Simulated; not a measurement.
# Te4Th2I4, r2SCAN: a self-consistent calculation at fixed positions

Program: an electronic-structure code (development build), plane waves with its own PAW datasets. The cell is a crystal's, with a point defect. It was generated, and needn't be a real material.

## Input

Lengths are in Å, energies in eV and positions fractional. Keys for the starting density, mixing and convergence are left out.

```yaml
crystal:
  lattice:
    - [7.766947, 0.002713, -0.009091]
    - [3.880929, -7.285614, -0.027811]
    - [2.857466, -0.022377, -7.314679]
  atoms:
    - { symbol: Te, position: [0.084448, 0.003466, 0.69023] }
    - { symbol: Te, position: [0.909599, 0.994338, 0.350349] }
    - { symbol: Th, position: [0.105322, 0.755166, 0.977331] }
    - { symbol: Th, position: [0.870716, 0.306873, 0.999281] }
    - { symbol: Te, position: [0.706253, 0.96578, 0.137276] }
    - { symbol: I, position: [0.346937, 0.010266, 0.847787] }
    - { symbol: I, position: [0.429585, 0.626888, 0.251366] }
    - { symbol: I, position: [0.969884, 0.62312, 0.737936] }
    - { symbol: I, position: [0.567658, 0.442725, 0.782271] }
    - { symbol: Te, position: [0.033105, 0.38693, 0.281636] }
kpoints:
  mp_grid: { grid: [3, 3, 3], shift: [0.0, 0.5, 0.5] }
magnetization:
  spin_polarized: false
scf:
  occupations: { method: fermi_dirac }
  lower_state_search: "off"
hamiltonian:
  pseudopotentials: { kind: paw }
  xc: r2scan
basis:
  ecutwfc: 500
```

## Result

- Free energy: -84587.8065 eV per cell, -8458.7807 eV per atom (its zero depends on the PAW datasets)
- Energy extrapolated to zero smearing: -84587.7087 eV per cell
- Valence electrons: 156
- k-points at the start of the run: 14
- Spin: not polarised

Electrons near each atom are the smooth valence density's integral over a sphere (radii in Å: Te 1.40, Th 1.40, I 1.40). The spheres may overlap, only waves up to 11 Å⁻¹ are summed, and the values aren't ionic charges.

| Atom | Electrons |
|---|---|
| Te 1 | 14.25 |
| Te 2 | 14.05 |
| Th 3 | 8.69 |
| Th 4 | 8.41 |
| Te 5 | 14.28 |
| I 6 | 15.11 |
| I 7 | 15.09 |
| I 8 | 15.16 |
| I 9 | 15.16 |
| Te 10 | 14.04 |

Long-wave Fourier components of the smooth valence density, as its integral over the cell times exp(-iG·r), in electrons:

| h k l | d, Å | Re | Im |
|---|---|---|---|
| 0 0 1 | 7.311 | 22.3 | 5.29 |
| 0 1 0 | 7.287 | 7.87 | 9.77 |
| 1 0 0 | 6.485 | 26.0 | 2.34 |
| 1 1 0 | 6.470 | 21.4 | -4.51 |
| 1 1 1 | 5.906 | 6.73 | -0.89 |
| 1 0 1 | 5.893 | 3.03 | 2.39 |
| 0 1 1 | 5.178 | 0.81 | 1.57 |
| 0 1 -1 | 5.145 | 2.61 | 1.45 |
| 1 0 -1 | 4.219 | -24.9 | 2.12 |
| 1 1 -1 | 4.206 | -15.7 | -1.05 |
| 1 -1 0 | 4.038 | 2.88 | 0.57 |
| 1 2 0 | 4.027 | -17.4 | 10.3 |
| 1 2 1 | 3.886 | 30.1 | -7.96 |
| 1 -1 1 | 3.875 | 48.2 | -4.72 |

This state isn't known to be the ground state.
